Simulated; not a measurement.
# RuC3O3, PBE: a self-consistent calculation at fixed positions

Program: an electronic-structure code (development build), plane waves with its own PAW datasets. The system is an isolated atom, molecule or cluster in a periodic box.

## Input

Lengths are in Å, energies in eV and positions fractional. Keys for the starting density, mixing and convergence are left out.

```yaml
crystal:
  lattice:
    - [15.146853, 0.0, 0.0]
    - [0.0, 13.456867, 0.0]
    - [0.0, 0.0, 16.179167]
  atoms:
    - { symbol: Ru, position: [0.422121713, 0.569108343, 0.524771019] }
    - { symbol: C, position: [0.383352242, 0.465529838, 0.613221612] }
    - { symbol: O, position: [0.36144734, 0.406839853, 0.661614854] }
    - { symbol: C, position: [0.416365139, 0.48413694, 0.403493899] }
    - { symbol: O, position: [0.410644977, 0.445125641, 0.338385146] }
    - { symbol: C, position: [0.563004638, 0.581418127, 0.530672666] }
    - { symbol: O, position: [0.63855266, 0.593160147, 0.54862909] }
kpoints:
  mp_grid: { grid: [1, 1, 1], shift: [0.0, 0.0, 0.0] }
magnetization:
  spin_polarized: false
scf:
  occupations: { method: fermi_dirac, width: 0.0115 }
  lower_state_search: "off"
hamiltonian:
  pseudopotentials: { kind: paw }
  xc: pbe
basis:
  ecutwfc: 420
```

## Result

- Free energy: -8326.2947 eV per cell, -1189.4707 eV per atom (its zero depends on the PAW datasets)
- Energy extrapolated to zero smearing: -8326.2797 eV per cell
- Valence electrons: 46
- k-points at the start of the run: 1
- Spin: not polarised

Electrons near each atom are the smooth valence density's integral over a sphere (radii in Å: Ru 1.40, C 1.06, O 0.95). The spheres may overlap, only waves up to 11 Å⁻¹ are summed, and the values aren't ionic charges.

| Atom | Electrons |
|---|---|
| Ru 1 | 14.90 |
| C 2 | 4.73 |
| O 3 | 5.95 |
| C 4 | 4.53 |
| O 5 | 5.90 |
| C 6 | 4.53 |
| O 7 | 5.88 |

Long-wave Fourier components of the smooth valence density, as its integral over the cell times exp(-iG·r), in electrons:

| h k l | d, Å | Re | Im |
|---|---|---|---|
| 0 0 1 | 16.179 | -37.4 | 5.33 |
| 1 0 0 | 15.147 | -36.3 | -13.5 |
| 0 1 0 | 13.457 | -40.5 | 5.10 |
| 1 0 1 | 11.057 | 31.0 | 5.92 |
| 1 0 -1 | 11.057 | 28.6 | 11.7 |
| 0 1 1 | 10.346 | 31.9 | -11.5 |
| 0 1 -1 | 10.346 | 33.8 | -3.48 |
| 1 1 0 | 10.060 | 27.5 | 7.76 |
| 1 -1 0 | 10.060 | 36.6 | 17.1 |
| 1 1 1 | 8.543 | -23.3 | -1.79 |
| 1 1 -1 | 8.543 | -24.1 | -2.10 |
| 1 -1 1 | 8.543 | -30.9 | -10.7 |
| 1 -1 -1 | 8.543 | -26.8 | -18.5 |
| 0 0 2 | 8.090 | 18.8 | -9.44 |

This state isn't known to be the ground state.
